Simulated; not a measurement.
# Mn4W2Sn2Ga2CaAl2, r2SCAN: a self-consistent calculation at fixed positions

Program: an electronic-structure code (development build), plane waves with its own PAW datasets. The cell is a stack of two films. It was generated, and needn't be a real material.

## Input

Lengths are in Å, energies in eV and positions fractional. Keys for the starting density, mixing and convergence are left out.

```yaml
crystal:
  lattice:
    - [4.480885, 0.002115, -0.043537]
    - [-1.142436, 4.242912, -0.064743]
    - [-0.132088, -0.247068, 13.596505]
  atoms:
    - { symbol: Mn, position: [0.37887, 0.047069, 0.232107] }
    - { symbol: Mn, position: [0.051974, 0.391636, 0.499362] }
    - { symbol: Mn, position: [0.04631, 0.366194, 0.101318] }
    - { symbol: Mn, position: [0.725236, 0.711063, 0.369597] }
    - { symbol: W, position: [0.715391, 0.716156, 0.168636] }
    - { symbol: W, position: [0.382749, 0.059776, 0.431314] }
    - { symbol: Sn, position: [0.388189, 0.060142, 0.031692] }
    - { symbol: Sn, position: [0.067398, 0.385131, 0.30203] }
    - { symbol: Ga, position: [0.07364, 0.639422, 0.938641] }
    - { symbol: Ga, position: [0.077014, 0.65035, 0.741108] }
    - { symbol: Ca, position: [0.582336, 0.161548, 0.841743] }
    - { symbol: Al, position: [0.069151, 0.153073, 0.626573] }
    - { symbol: Al, position: [0.555455, 0.63845, 0.62783] }
kpoints:
  mp_grid: { grid: [4, 4, 2], shift: [0.5, 0.0, 0.5] }
magnetization:
  spin_polarized: false
scf:
  occupations: { method: fermi_dirac, width: 0.0553 }
  lower_state_search: "off"
hamiltonian:
  pseudopotentials: { kind: paw }
  xc: r2scan
basis:
  ecutwfc: 500
```

## Result

- Free energy: -58959.2830 eV per cell, -4535.3295 eV per atom (its zero depends on the PAW datasets)
- Energy extrapolated to zero smearing: -58959.2194 eV per cell
- Valence electrons: 158
- k-points at the start of the run: 16
- Spin: not polarised

Electrons near each atom are the smooth valence density's integral over a sphere (radii in Å: Mn 1.40, W 1.40, Sn 1.40, Ga 1.40, Ca 1.40, Al 1.40). The spheres may overlap, only waves up to 11 Å⁻¹ are summed, and the values aren't ionic charges.

| Atom | Electrons |
|---|---|
| Mn 1 | 14.57 |
| Mn 2 | 14.65 |
| Mn 3 | 14.54 |
| Mn 4 | 14.41 |
| W 5 | 12.14 |
| W 6 | 12.13 |
| Sn 7 | 12.54 |
| Sn 8 | 12.45 |
| Ga 9 | 12.19 |
| Ga 10 | 12.10 |
| Ca 11 | 8.50 |
| Al 12 | 2.43 |
| Al 13 | 1.87 |

Long-wave Fourier components of the smooth valence density, as its integral over the cell times exp(-iG·r), in electrons:

| h k l | d, Å | Re | Im |
|---|---|---|---|
| 0 0 1 | 13.588 | 4.43 | -37.6 |
| 0 0 2 | 6.794 | -0.22 | 9.59 |
| 0 0 3 | 4.529 | -5.45 | -15.4 |
| 1 0 0 | 4.326 | 17.6 | -18.3 |
| 0 1 0 | 4.241 | -9.40 | -2.64 |
| 1 0 -1 | 4.156 | -4.61 | -13.3 |
| 0 1 -1 | 4.091 | 12.2 | 9.00 |
| 1 0 1 | 4.089 | 0.36 | 3.79 |
| 0 1 1 | 4.008 | -2.26 | -4.74 |
| 1 0 -2 | 3.696 | 10.6 | -2.93 |
| 0 1 -2 | 3.658 | 5.56 | -14.2 |
| 1 0 2 | 3.603 | 0.75 | -14.0 |
| 0 1 2 | 3.541 | -9.57 | -11.0 |
| 1 -1 0 | 3.521 | -30.6 | -8.78 |

This state isn't known to be the ground state.
